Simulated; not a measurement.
# O3PbTi, a composed functional: a self-consistent calculation at fixed positions

Program: an electronic-structure code (development build), plane waves with its own PAW datasets. The cell is strained, with displaced atoms. It was generated, and needn't be a real material.

## Input

Lengths are in Å, energies in eV and positions fractional. Keys for the starting density, mixing and convergence are left out.

```yaml
crystal:
  lattice:
    - [3.91975856, -0.01574083, -0.00306766]
    - [-0.01574083, 3.89179978, -0.00023563]
    - [-0.0032491, -0.00024957, 4.12397829]
  atoms:
    - { symbol: O, position: [0.49393354, 0.02559961, 0.64804651] }
    - { symbol: O, position: [0.99769382, 0.50807133, 0.63199238] }
    - { symbol: O, position: [0.51489075, 0.51445526, 0.15248516] }
    - { symbol: Pb, position: [0.9827416, 0.03905914, 0.99600584] }
    - { symbol: Ti, position: [0.53443598, 0.52049438, 0.54625402], spin: 1.0 }
kpoints:
  mp_grid: { grid: [3, 3, 3], shift: [0, 0, 0] }
magnetization:
  spin_polarized: true
scf:
  occupations: { method: fermi_dirac, width: 0.0728 }
hamiltonian:
  pseudopotentials: { kind: paw }
  xc: { preset: r2scan0, exx: 0.172 }
basis:
  ecutwfc: 500
```

## Result

The hybrid ran on the mesh above. Its free energy and density were then corrected to a 5×5×5 mesh, by adding the change that an r2SCAN run showed between the two meshes.

- Free energy: -16131.8642 eV per cell, -3226.3728 eV per atom (its zero depends on the PAW datasets)
- Valence electrons: 44
- k-points at the start of the run: 14
- Spin: collinear, with every site's spin moment under 0.01 μB

Electrons near each atom are the smooth valence density's integral over a sphere (radii in Å: O 0.95, Pb 1.40, Ti 1.40). The spheres may overlap, only waves up to 11 Å⁻¹ are summed, and the values aren't ionic charges.

| Atom | Electrons |
|---|---|
| O 1 | 5.78 |
| O 2 | 5.79 |
| O 3 | 5.86 |
| Pb 4 | 11.87 |
| Ti 5 | 12.54 |

Long-wave Fourier components of the smooth valence density, as the integral over the cell of the density times exp(-iG·r), in electrons:

| h k l | d, Å | Re | Im |
|---|---|---|---|
| 0 0 1 | 4.124 | -2.44 | 6.44 |
| 1 0 0 | 3.920 | -4.15 | 3.19 |
| 0 1 0 | 3.892 | -4.54 | -1.25 |
| 1 0 -1 | 2.843 | 10.6 | -1.88 |
| 1 0 1 | 2.839 | 10.5 | 1.13 |
| 0 1 -1 | 2.831 | 10.7 | -4.02 |
| 0 1 1 | 2.830 | 11.7 | -0.03 |
| 1 -1 0 | 2.773 | 8.88 | 0.59 |
| 1 1 0 | 2.751 | 8.66 | -3.30 |
| 1 -1 -1 | 2.302 | 5.53 | 9.82 |
| 1 -1 1 | 2.300 | 7.25 | -3.94 |
| 1 1 -1 | 2.290 | 7.35 | 7.28 |
| 1 1 1 | 2.287 | 6.47 | -6.54 |
| 0 0 2 | 2.062 | 6.32 | -11.8 |

This state isn't known to be the ground state. A hybrid can settle in a wrong state on a partly filled d or f shell, so these values are doubtful.
